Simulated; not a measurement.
# Pt4Ge4, PBE: a self-consistent calculation at fixed positions

Program: an electronic-structure code (development build), plane waves with its own PAW datasets. The cell is strained, with displaced atoms. It was generated, and needn't be a real material.

## Input

Lengths are in Å, energies in eV and positions fractional. Keys for the starting density, mixing and convergence are left out.

```yaml
crystal:
  lattice:
    - [5.525228, -0.043278, 0.22586]
    - [-0.027977, 3.865016, -0.026155]
    - [0.240275, -0.043043, 6.083513]
  atoms:
    - { symbol: Pt, position: [0.997928, 0.248703, 0.192211] }
    - { symbol: Pt, position: [0.49625, 0.734217, 0.690186] }
    - { symbol: Pt, position: [0.509225, 0.24093, 0.314408] }
    - { symbol: Pt, position: [0.999093, 0.748208, 0.809674] }
    - { symbol: Ge, position: [0.175496, 0.240949, 0.595501] }
    - { symbol: Ge, position: [0.309535, 0.747964, 0.084367] }
    - { symbol: Ge, position: [0.680537, 0.255649, 0.905242] }
    - { symbol: Ge, position: [0.810828, 0.73723, 0.412208] }
kpoints:
  mp_grid: { grid: [3, 5, 3], shift: [0.5, 0.0, 0.5] }
magnetization:
  spin_polarized: false
scf:
  occupations: { method: fermi_dirac }
  lower_state_search: "off"
hamiltonian:
  pseudopotentials: { kind: paw }
  xc: pbe
basis:
  ecutwfc: 420
```

## Result

- Free energy: -67275.1426 eV per cell, -8409.3928 eV per atom (its zero depends on the PAW datasets)
- Energy extrapolated to zero smearing: -67275.1095 eV per cell
- Valence electrons: 128
- k-points at the start of the run: 23
- Spin: not polarised

Electrons near each atom are the smooth valence density's integral over a sphere (radii in Å: Pt 1.40, Ge 1.40). The spheres may overlap, only waves up to 11 Å⁻¹ are summed, and the values aren't ionic charges.

| Atom | Electrons |
|---|---|
| Pt 1 | 17.21 |
| Pt 2 | 17.26 |
| Pt 3 | 17.19 |
| Pt 4 | 17.25 |
| Ge 5 | 13.25 |
| Ge 6 | 13.16 |
| Ge 7 | 13.15 |
| Ge 8 | 13.31 |

Long-wave Fourier components of the smooth valence density, as its integral over the cell times exp(-iG·r), in electrons:

| h k l | d, Å | Re | Im |
|---|---|---|---|
| 0 0 1 | 6.068 | -0.46 | 1.29 |
| 1 0 0 | 5.512 | 0.46 | 0.94 |
| 1 0 1 | 4.253 | 6.40 | -1.45 |
| 1 0 -1 | 3.926 | 3.53 | -1.13 |
| 0 1 0 | 3.864 | -1.38 | -0.05 |
| 0 1 -1 | 3.279 | 21.7 | 1.85 |
| 0 1 1 | 3.241 | -21.5 | -0.72 |
| 1 -1 0 | 3.186 | -0.62 | -1.18 |
| 1 1 0 | 3.143 | 1.79 | -1.56 |
| 0 0 2 | 3.034 | -15.6 | 0.81 |
| 1 -1 1 | 2.889 | -28.5 | 2.15 |
| 1 1 1 | 2.832 | 28.5 | 2.79 |
| 1 -1 -1 | 2.757 | -28.0 | -1.79 |
| 2 0 0 | 2.756 | 15.2 | -2.17 |

This state isn't known to be the ground state.
